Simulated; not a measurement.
# Cu2Se2Fe2O2, PBE +U: a self-consistent calculation at fixed positions

Program: an electronic-structure code (development build), plane waves with its own PAW datasets. The cell is a known structure type with other elements put in, then strained and with its atoms displaced. It was generated, and needn't be a real material.

## Input

Lengths are in Å, energies in eV and positions fractional. Keys for the starting density, mixing and convergence are left out.

```yaml
crystal:
  lattice:
    - [3.844475, -0.015143, -0.003274]
    - [-0.015143, 3.882712, -0.029067]
    - [-0.007405, -0.065749, 8.627495]
  atoms:
    - { symbol: Cu, position: [0.723946, 0.222245, 0.483354], spin: 1.0 }
    - { symbol: Cu, position: [0.19873, 0.733589, 0.496392], spin: -1.0 }
    - { symbol: Se, position: [0.241704, 0.263863, 0.339381] }
    - { symbol: Se, position: [0.756367, 0.783102, 0.652657] }
    - { symbol: Fe, position: [0.281885, 0.759401, 0.004188], spin: 4.0 }
    - { symbol: Fe, position: [0.721596, 0.251809, 0.005074], spin: -4.0 }
    - { symbol: O, position: [0.254617, 0.226516, 0.921538] }
    - { symbol: O, position: [0.764767, 0.766387, 0.07766] }
kpoints:
  mp_grid: { grid: [5, 5, 2], shift: [0.0, 0.5, 0.0] }
magnetization:
  spin_polarized: true
scf:
  occupations: { method: fermi_dirac, width: 0.0115 }
hamiltonian:
  pseudopotentials: { kind: paw }
  xc: pbe
  hubbard:
    projectors: all-electron-ortho-atomic
    sites:
      - { species: Cu, l: d, u_eff: 6.65 }
      - { species: Fe, l: d, u_eff: 6.98 }
basis:
  ecutwfc: 420
```

## Result

- Free energy: -34276.2720 eV per cell, -4284.5340 eV per atom (its zero depends on the PAW datasets)
- Energy extrapolated to zero smearing: -34276.2713 eV per cell
- Valence electrons: 114
- k-points at the start of the run: 26
- Spin: collinear
- Total spin moment of the cell: about 0.0 μB

Electrons near each atom are the smooth valence density's integral over a sphere (radii in Å: Cu 1.40, Se 1.40, Fe 1.40, O 0.95). The spheres may overlap, only waves up to 11 Å⁻¹ are summed, and the values aren't ionic charges. The spin moments are the program's own, from other spheres that don't overlap.

| Atom | Electrons | Spin moment, μB |
|---|---|---|
| Cu 1 | 19.00 | 0.00 |
| Cu 2 | 19.02 | 0.00 |
| Se 3 | 15.18 | 0.00 |
| Se 4 | 15.14 | 0.00 |
| Fe 5 | 15.62 | 3.30 |
| Fe 6 | 15.57 | -3.29 |
| O 7 | 5.70 | 0.00 |
| O 8 | 5.73 | 0.00 |

Long-wave Fourier components of the smooth valence density, as its integral over the cell times exp(-iG·r), in electrons:

| h k l | d, Å | Re | Im |
|---|---|---|---|
| 0 0 1 | 8.627 | -12.7 | -3.59 |
| 0 0 2 | 4.313 | 54.6 | 2.18 |
| 0 1 0 | 3.882 | 4.52 | -0.07 |
| 1 0 0 | 3.844 | -0.86 | 0.63 |
| 0 1 -1 | 3.561 | 16.0 | -3.32 |
| 0 1 1 | 3.520 | -16.5 | 2.12 |
| 1 0 -1 | 3.514 | 6.35 | -0.83 |
| 1 0 1 | 3.509 | -21.0 | -1.11 |
| 0 1 -2 | 2.908 | -27.0 | 3.85 |
| 0 0 3 | 2.876 | 15.5 | -5.75 |
| 1 0 -2 | 2.873 | -26.6 | 1.69 |
| 1 0 2 | 2.867 | 22.3 | 0.88 |
| 0 1 2 | 2.864 | 30.3 | -0.81 |
| 1 -1 0 | 2.743 | -20.2 | -0.99 |

This state isn't known to be the ground state.
